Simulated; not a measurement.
# O6B2Sc2, a composed functional: a self-consistent calculation at fixed positions

Program: an electronic-structure code (development build), plane waves with its own PAW datasets. The cell is a known structure type with other elements put in, then strained and with its atoms displaced. It was generated, and needn't be a real material.

## Input

Lengths are in Å, energies in eV and positions fractional. Keys for the starting density, mixing and convergence are left out.

```yaml
crystal:
  lattice:
    - [4.643086, 0.00846, 0.036463]
    - [-2.314216, 4.065684, -0.070962]
    - [-2.280032, 1.287169, 4.942678]
  atoms:
    - { symbol: O, position: [0.94979, 0.7389, 0.742852] }
    - { symbol: O, position: [0.246015, 0.464494, 0.754784] }
    - { symbol: O, position: [0.538547, 0.035005, 0.745025] }
    - { symbol: O, position: [0.041884, 0.251733, 0.249657] }
    - { symbol: O, position: [0.755551, 0.532353, 0.262583] }
    - { symbol: O, position: [0.490346, 0.972193, 0.253874] }
    - { symbol: B, position: [0.26404, 0.740924, 0.770096] }
    - { symbol: B, position: [0.760834, 0.248507, 0.266383] }
    - { symbol: Sc, position: [0.994471, 0.005987, 0.007873] }
    - { symbol: Sc, position: [0.52635, 0.49231, 0.503752] }
kpoints:
  mp_grid: { grid: [5, 5, 4], shift: [0.5, 0.5, 0.5] }
magnetization:
  spin_polarized: false
scf:
  occupations: { method: fermi_dirac }
  lower_state_search: "off"
hamiltonian:
  pseudopotentials: { kind: paw }
  xc: { exchange: r2scan, correlation: pbe }
basis:
  ecutwfc: 500
```

## Result

- Free energy: -8022.4023 eV per cell, -802.2402 eV per atom (its zero depends on the PAW datasets)
- Energy extrapolated to zero smearing: -8022.4023 eV per cell
- Valence electrons: 64
- k-points at the start of the run: 50
- Spin: not polarised

Electrons near each atom are the smooth valence density's integral over a sphere (radii in Å: O 0.95, B 1.15, Sc 1.40). The spheres may overlap, only waves up to 11 Å⁻¹ are summed, and the values aren't ionic charges.

| Atom | Electrons |
|---|---|
| O 1 | 5.99 |
| O 2 | 6.06 |
| O 3 | 6.03 |
| O 4 | 6.05 |
| O 5 | 6.07 |
| O 6 | 6.05 |
| B 7 | 5.81 |
| B 8 | 6.16 |
| Sc 9 | 9.94 |
| Sc 10 | 10.20 |

Long-wave Fourier components of the smooth valence density, as the integral over the cell of the density times exp(-iG·r), in electrons:

| h k l | d, Å | Re | Im |
|---|---|---|---|
| 0 0 1 | 4.977 | -0.81 | -0.21 |
| 0 1 0 | 3.952 | -0.48 | -1.00 |
| 1 0 0 | 3.900 | 0.08 | 2.70 |
| 1 -1 -1 | 3.861 | -0.03 | 2.99 |
| 1 -1 0 | 3.583 | 5.44 | -0.04 |
| 1 0 -1 | 3.551 | 5.60 | -1.18 |
| 0 1 1 | 3.534 | 5.25 | -0.95 |
| 0 1 -1 | 2.787 | 18.9 | 0.76 |
| 1 0 1 | 2.742 | 18.3 | -2.07 |
| 1 -1 -2 | 2.701 | 17.9 | -0.54 |
| 0 0 2 | 2.488 | -15.0 | 0.07 |
| 1 -1 1 | 2.429 | 0.44 | 2.03 |
| 1 0 -2 | 2.400 | 0.18 | 0.72 |
| 0 1 2 | 2.378 | 0.36 | -1.25 |

This state isn't known to be the ground state.
